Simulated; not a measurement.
# F6Cs2Mn2SBeO4, BLYP: a self-consistent calculation at fixed positions

Program: an electronic-structure code (development build), plane waves with its own PAW datasets. The cell is a stack of two films. It was generated, and needn't be a real material.

## Input

Lengths are in Å, energies in eV and positions fractional. Keys for the starting density, mixing and convergence are left out.

```yaml
crystal:
  lattice:
    - [4.417454, -0.012597, -0.139714]
    - [-0.012597, 4.23868, -0.016126]
    - [-0.393526, -0.045422, 12.589354]
  atoms:
    - { symbol: F, position: [0.294545, 0.183253, 0.084343] }
    - { symbol: F, position: [0.279562, 0.16425, 0.431232] }
    - { symbol: F, position: [0.785981, 0.699607, 0.091407] }
    - { symbol: F, position: [0.758355, 0.642516, 0.420492] }
    - { symbol: F, position: [0.792825, 0.186733, 0.251362] }
    - { symbol: F, position: [0.754344, 0.188266, 0.59412] }
    - { symbol: Cs, position: [0.332389, 0.679668, 0.260269] }
    - { symbol: Cs, position: [0.307945, 0.692411, 0.605659] }
    - { symbol: Mn, position: [0.792193, 0.190433, 0.086494] }
    - { symbol: Mn, position: [0.790396, 0.206189, 0.411919] }
    - { symbol: S, position: [0.609346, 0.587456, 0.954545] }
    - { symbol: Be, position: [0.110519, 0.541882, 0.807367] }
    - { symbol: O, position: [0.844271, 0.410688, 0.87085] }
    - { symbol: O, position: [0.168819, 0.287963, 0.73266] }
    - { symbol: O, position: [0.395151, 0.654408, 0.863318] }
    - { symbol: O, position: [0.970936, 0.798735, 0.738386] }
kpoints:
  mp_grid: { grid: [4, 4, 2], shift: [0.5, 0.0, 0.0] }
magnetization:
  spin_polarized: false
scf:
  occupations: { method: fermi_dirac, width: 0.0291 }
  lower_state_search: "off"
hamiltonian:
  pseudopotentials: { kind: paw }
  xc: blyp
basis:
  ecutwfc: 420
```

## Result

- Free energy: -27324.8301 eV per cell, -1707.8019 eV per atom (its zero depends on the PAW datasets)
- Energy extrapolated to zero smearing: -27324.7973 eV per cell
- Valence electrons: 122
- k-points at the start of the run: 16
- Spin: not polarised

Electrons near each atom are the smooth valence density's integral over a sphere (radii in Å: F 0.96, Cs 1.40, Mn 1.40, S 1.32, Be 1.31, O 0.95). The spheres may overlap, only waves up to 11 Å⁻¹ are summed, and the values aren't ionic charges.

| Atom | Electrons |
|---|---|
| F 1 | 6.66 |
| F 2 | 6.65 |
| F 3 | 6.75 |
| F 4 | 6.71 |
| F 5 | 6.71 |
| F 6 | 6.58 |
| Cs 7 | 6.75 |
| Cs 8 | 6.77 |
| Mn 9 | 14.15 |
| Mn 10 | 14.29 |
| S 11 | 6.94 |
| Be 12 | 6.58 |
| O 13 | 5.71 |
| O 14 | 5.49 |
| O 15 | 6.01 |
| O 16 | 5.48 |

Long-wave Fourier components of the smooth valence density, as its integral over the cell times exp(-iG·r), in electrons:

| h k l | d, Å | Re | Im |
|---|---|---|---|
| 0 0 1 | 12.570 | -0.58 | -10.9 |
| 0 0 2 | 6.285 | 7.65 | -0.38 |
| 1 0 0 | 4.411 | 6.78 | 25.9 |
| 1 0 -1 | 4.246 | -18.4 | -1.44 |
| 0 1 0 | 4.239 | -2.57 | -21.9 |
| 0 0 3 | 4.190 | -2.43 | -28.2 |
| 1 0 1 | 4.083 | 14.6 | 5.39 |
| 0 1 -1 | 4.026 | 7.62 | 15.0 |
| 0 1 1 | 4.007 | -20.5 | -5.57 |
| 1 0 -2 | 3.722 | -6.33 | 16.5 |
| 0 1 -2 | 3.527 | 5.99 | 2.23 |
| 1 0 2 | 3.508 | -7.72 | 10.7 |
| 0 1 2 | 3.502 | -1.59 | -21.0 |
| 0 0 4 | 3.143 | -19.5 | -2.11 |

This state isn't known to be the ground state.
